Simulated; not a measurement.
# BePd, a composed functional: a self-consistent calculation at fixed positions

Program: an electronic-structure code (development build), plane waves with its own PAW datasets. The cell matches entry 9008808 of the Crystallography Open Database, at 0.995 times its volume per atom.

## Input

Lengths are in Å, energies in eV and positions fractional. Keys for the starting density, mixing and convergence are left out.

```yaml
crystal:
  lattice:
    - [2.807857, 0.0, 0.0]
    - [0.0, 2.807857, 0.0]
    - [0.0, 0.0, 2.807857]
  atoms:
    - { symbol: Be, position: [0.0, 0.0, 0.0] }
    - { symbol: Pd, position: [0.5, 0.5, 0.5], spin: 1.0 }
kpoints:
  mp_grid: { grid: [6, 6, 6], shift: [0, 0, 0] }
magnetization:
  spin_polarized: true
scf:
  occupations: { method: fermi_dirac }
hamiltonian:
  pseudopotentials: { kind: paw }
  xc: { exchange: pbesol, correlation: pbesol, exx: { coeff: 0.233 } }
basis:
  ecutwfc: 420
```

## Result

- Free energy: -7018.3259 eV per cell, -3509.1630 eV per atom (its zero depends on the PAW datasets)
- Energy extrapolated to zero smearing: -7018.3216 eV per cell
- Valence electrons: 20
- k-points at the start of the run: 20
- Spin: collinear, with every site's spin moment under 0.01 μB

Electrons near each atom are the smooth valence density's integral over a sphere (radii in Å: Be 1.31, Pd 1.40). The spheres may overlap, only waves up to 11 Å⁻¹ are summed, and the values aren't ionic charges.

| Atom | Electrons |
|---|---|
| Be 1 | 2.18 |
| Pd 2 | 17.63 |

Long-wave Fourier components of the smooth valence density, as its integral over the cell times exp(-iG·r), in electrons:

| h k l | d, Å | Re | Im |
|---|---|---|---|
| 0 0 1 | 2.808 | -10.6 | 0.00 |
| 0 1 0 | 2.808 | -10.6 | 0.00 |
| 1 0 0 | 2.808 | -10.6 | 0.00 |
| 0 1 1 | 1.986 | 7.28 | 0.00 |
| 0 1 -1 | 1.986 | 7.28 | 0.00 |
| 1 0 1 | 1.986 | 7.28 | 0.00 |
| 1 0 -1 | 1.986 | 7.28 | 0.00 |
| 1 1 0 | 1.986 | 7.28 | 0.00 |
| 1 -1 0 | 1.986 | 7.28 | 0.00 |
| 1 1 1 | 1.621 | -5.11 | 0.00 |
| 1 1 -1 | 1.621 | -5.11 | 0.00 |
| 1 -1 1 | 1.621 | -5.11 | 0.00 |
| 1 -1 -1 | 1.621 | -5.11 | 0.00 |
| 0 0 2 | 1.404 | 3.45 | 0.00 |

This state isn't known to be the ground state.
